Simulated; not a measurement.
# Gd2PtSi4Al6, PBE: a self-consistent calculation at fixed positions

Program: an electronic-structure code (development build), plane waves with its own PAW datasets. The cell matches entry 4312595 of the Crystallography Open Database, at 0.989 times its volume per atom.

## Input

Lengths are in Å, energies in eV and positions fractional. Keys for the starting density, mixing and convergence are left out.

```yaml
crystal:
  lattice:
    - [4.146333, 0.0, 0.0]
    - [-2.073167, 3.590832, 0.0]
    - [-2.073167, 1.196941, 16.950725]
  atoms:
    - { symbol: Gd, position: [0.4336, 0.5664, 0.3009] }
    - { symbol: Gd, position: [0.5664, 0.4336, 0.6991] }
    - { symbol: Pt, position: [0.0, 0.0, 0.0] }
    - { symbol: Si, position: [0.13524, 0.86476, 0.40572] }
    - { symbol: Si, position: [0.86476, 0.13524, 0.59428] }
    - { symbol: Si, position: [0.7335, 0.2665, 0.2004] }
    - { symbol: Si, position: [0.2665, 0.7335, 0.7996] }
    - { symbol: Al, position: [0.8149, 0.1851, 0.4446] }
    - { symbol: Al, position: [0.1851, 0.8149, 0.5554] }
    - { symbol: Al, position: [0.68168, 0.31832, 0.04494] }
    - { symbol: Al, position: [0.31832, 0.68168, 0.95506] }
    - { symbol: Al, position: [0.04966, 0.95034, 0.14898] }
    - { symbol: Al, position: [0.95034, 0.04966, 0.85102] }
kpoints:
  mp_grid: { grid: [5, 5, 1], shift: [0.0, 0.0, 0.0] }
magnetization:
  spin_polarized: false
scf:
  occupations: { method: fermi_dirac }
  lower_state_search: "off"
hamiltonian:
  pseudopotentials: { kind: paw }
  xc: pbe
basis:
  ecutwfc: 420
```

## Result

- Free energy: -36948.5507 eV per cell, -2842.1962 eV per atom (its zero depends on the PAW datasets)
- Energy extrapolated to zero smearing: -36947.6617 eV per cell
- Valence electrons: 88
- k-points at the start of the run: 9
- Spin: not polarised

Electrons near each atom are the smooth valence density's integral over a sphere (radii in Å: Gd 1.40, Pt 1.40, Si 1.40, Al 1.40). The spheres may overlap, only waves up to 11 Å⁻¹ are summed, and the values aren't ionic charges.

| Atom | Electrons |
|---|---|
| Gd 1 | 15.89 |
| Gd 2 | 15.89 |
| Pt 3 | 17.43 |
| Si 4 | 3.54 |
| Si 5 | 3.54 |
| Si 6 | 3.47 |
| Si 7 | 3.47 |
| Al 8 | 2.22 |
| Al 9 | 2.22 |
| Al 10 | 2.38 |
| Al 11 | 2.38 |
| Al 12 | 2.19 |
| Al 13 | 2.19 |

Long-wave Fourier components of the smooth valence density, as its integral over the cell times exp(-iG·r), in electrons:

| h k l | d, Å | Re | Im |
|---|---|---|---|
| 0 0 1 | 16.951 | 6.09 | 0.00 |
| 0 0 2 | 8.475 | -6.28 | 0.00 |
| 0 0 3 | 5.650 | 33.8 | 0.00 |
| 0 0 4 | 4.238 | 19.3 | 0.00 |
| 0 1 0 | 3.582 | -5.85 | 0.00 |
| 1 0 0 | 3.582 | -5.85 | 0.00 |
| 1 -1 -1 | 3.582 | -5.85 | 0.00 |
| 0 1 1 | 3.555 | 23.9 | 0.00 |
| 1 0 -1 | 3.555 | 23.9 | 0.00 |
| 1 -1 0 | 3.555 | 23.9 | 0.00 |
| 0 1 -1 | 3.456 | 9.98 | 0.00 |
| 1 0 1 | 3.456 | 9.98 | 0.00 |
| 1 -1 -2 | 3.456 | 10.0 | 0.00 |
| 0 0 5 | 3.390 | -4.64 | 0.00 |

This state isn't known to be the ground state.
